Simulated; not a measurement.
# Mn2Br7Zn3, r2SCAN: a self-consistent calculation at fixed positions

Program: an electronic-structure code (development build), plane waves with its own PAW datasets. The cell is a known structure type with other elements put in, at an estimated volume. It was generated, and needn't be a real material.

## Input

Lengths are in Å, energies in eV and positions fractional. Keys for the starting density, mixing and convergence are left out.

```yaml
crystal:
  lattice:
    - [0.0, 4.855713, 0.0]
    - [4.855713, 0.0, 0.0]
    - [2.427856, 2.427856, -12.473715]
  atoms:
    - { symbol: Mn, position: [0.4, 0.4, 0.2] }
    - { symbol: Mn, position: [0.6, 0.6, 0.8] }
    - { symbol: Br, position: [0.6, 0.1, 0.8] }
    - { symbol: Br, position: [0.1, 0.6, 0.8] }
    - { symbol: Br, position: [0.4, 0.9, 0.2] }
    - { symbol: Br, position: [0.9, 0.4, 0.2] }
    - { symbol: Br, position: [0.295, 0.295, 0.41] }
    - { symbol: Br, position: [0.705, 0.705, 0.59] }
    - { symbol: Br, position: [0.5, 0.5, 0.0] }
    - { symbol: Zn, position: [0.0, 0.0, 0.0] }
    - { symbol: Zn, position: [0.18, 0.18, 0.64] }
    - { symbol: Zn, position: [0.82, 0.82, 0.36] }
kpoints:
  mp_grid: { grid: [4, 4, 2], shift: [0.5, 0.5, 0.0] }
magnetization:
  spin_polarized: false
scf:
  occupations: { method: fermi_dirac, width: 0.06 }
  lower_state_search: "off"
hamiltonian:
  pseudopotentials: { kind: paw }
  xc: r2scan
basis:
  ecutwfc: 500
```

## Result

- Free energy: -37334.3396 eV per cell, -3111.1950 eV per atom (its zero depends on the PAW datasets)
- Energy extrapolated to zero smearing: -37334.2879 eV per cell
- Valence electrons: 115
- k-points at the start of the run: 12
- Spin: not polarised

Electrons near each atom are the smooth valence density's integral over a sphere (radii in Å: Mn 1.40, Br 1.40, Zn 1.40). The spheres may overlap, only waves up to 11 Å⁻¹ are summed, and the values aren't ionic charges.

| Atom | Electrons |
|---|---|
| Mn 1 | 14.50 |
| Mn 2 | 14.50 |
| Br 3 | 6.20 |
| Br 4 | 6.20 |
| Br 5 | 6.20 |
| Br 6 | 6.20 |
| Br 7 | 6.04 |
| Br 8 | 6.04 |
| Br 9 | 6.14 |
| Zn 10 | 10.73 |
| Zn 11 | 10.67 |
| Zn 12 | 10.67 |

Long-wave Fourier components of the smooth valence density, as its integral over the cell times exp(-iG·r), in electrons:

| h k l | d, Å | Re | Im |
|---|---|---|---|
| 0 0 1 | 12.474 | 9.44 | 0.00 |
| 0 0 2 | 6.237 | -22.9 | 0.00 |
| 0 1 0 | 4.766 | -9.47 | 0.00 |
| 0 1 1 | 4.766 | -9.47 | 0.00 |
| 1 0 0 | 4.766 | -9.47 | 0.00 |
| 1 0 1 | 4.766 | -9.47 | 0.00 |
| 0 1 2 | 4.193 | 0.76 | 0.00 |
| 1 0 2 | 4.193 | 0.76 | 0.00 |
| 0 1 -1 | 4.193 | 0.76 | 0.00 |
| 1 0 -1 | 4.193 | 0.76 | 0.00 |
| 0 0 3 | 4.158 | -1.60 | 0.00 |
| 0 1 3 | 3.480 | 35.1 | 0.00 |
| 0 1 -2 | 3.480 | 35.1 | 0.00 |
| 1 0 3 | 3.480 | 35.1 | 0.00 |

This state isn't known to be the ground state.
